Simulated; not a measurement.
# ZrCs2Cl6, a composed functional: a self-consistent calculation at fixed positions

Program: an electronic-structure code (development build), plane waves with its own PAW datasets. The cell is strained, with displaced atoms. It was generated, and needn't be a real material.

## Input

Lengths are in Å, energies in eV and positions fractional. Keys for the starting density, mixing and convergence are left out.

```yaml
crystal:
  lattice:
    - [-0.013576, 5.214842, 5.316397]
    - [5.18305, 0.022611, 5.28021]
    - [5.174564, 5.17017, 0.031096]
  atoms:
    - { symbol: Zr, position: [0.994127, 0.967322, 0.00795] }
    - { symbol: Cs, position: [0.278025, 0.250962, 0.190287] }
    - { symbol: Cs, position: [0.768889, 0.770025, 0.723623] }
    - { symbol: Cl, position: [0.797983, 0.207484, 0.256095] }
    - { symbol: Cl, position: [0.217692, 0.773766, 0.261653] }
    - { symbol: Cl, position: [0.273421, 0.733924, 0.730152] }
    - { symbol: Cl, position: [0.731387, 0.231215, 0.811344] }
    - { symbol: Cl, position: [0.20936, 0.266062, 0.741607] }
    - { symbol: Cl, position: [0.728184, 0.770838, 0.221997] }
kpoints:
  mp_grid: { grid: [3, 3, 3], shift: [0.0, 0.5, 0.0] }
magnetization:
  spin_polarized: false
scf:
  occupations: { method: fermi_dirac }
  lower_state_search: "off"
hamiltonian:
  pseudopotentials: { kind: paw }
  xc:
    exchange: { pbe: { weight: 1.0, kappa: 1.138, mu: 0.2531 } }
    correlation: lda
basis:
  ecutwfc: 420
```

## Result

- Free energy: -22463.8811 eV per cell, -2495.9868 eV per atom (its zero depends on the PAW datasets)
- Energy extrapolated to zero smearing: -22463.8811 eV per cell
- Valence electrons: 72
- k-points at the start of the run: 14
- Spin: not polarised

Electrons near each atom are the smooth valence density's integral over a sphere (radii in Å: Zr 1.40, Cs 1.40, Cl 1.28). The spheres may overlap, only waves up to 11 Å⁻¹ are summed, and the values aren't ionic charges.

| Atom | Electrons |
|---|---|
| Zr 1 | 9.82 |
| Cs 2 | 6.73 |
| Cs 3 | 6.72 |
| Cl 4 | 6.28 |
| Cl 5 | 6.28 |
| Cl 6 | 6.24 |
| Cl 7 | 6.32 |
| Cl 8 | 6.25 |
| Cl 9 | 6.28 |

Long-wave Fourier components of the smooth valence density, as the integral over the cell of the density times exp(-iG·r), in electrons:

| h k l | d, Å | Re | Im |
|---|---|---|---|
| 1 0 0 | 6.059 | 11.2 | 0.36 |
| 1 1 1 | 6.038 | 7.57 | 1.53 |
| 0 1 0 | 6.004 | 12.8 | 1.88 |
| 0 0 1 | 5.990 | 12.3 | -0.45 |
| 1 1 0 | 5.282 | 8.17 | 4.96 |
| 0 1 1 | 5.186 | 8.44 | -6.34 |
| 1 0 1 | 5.181 | 7.83 | 0.66 |
| 2 1 1 | 3.723 | 6.73 | -5.26 |
| 1 0 -1 | 3.702 | 5.34 | 2.30 |
| 1 2 1 | 3.699 | 5.88 | -0.62 |
| 0 1 -1 | 3.675 | 6.43 | 0.50 |
| 1 -1 0 | 3.673 | 7.01 | 2.92 |
| 1 1 2 | 3.657 | 5.97 | 8.63 |
| 2 1 0 | 3.188 | 5.07 | 1.18 |

This state isn't known to be the ground state.
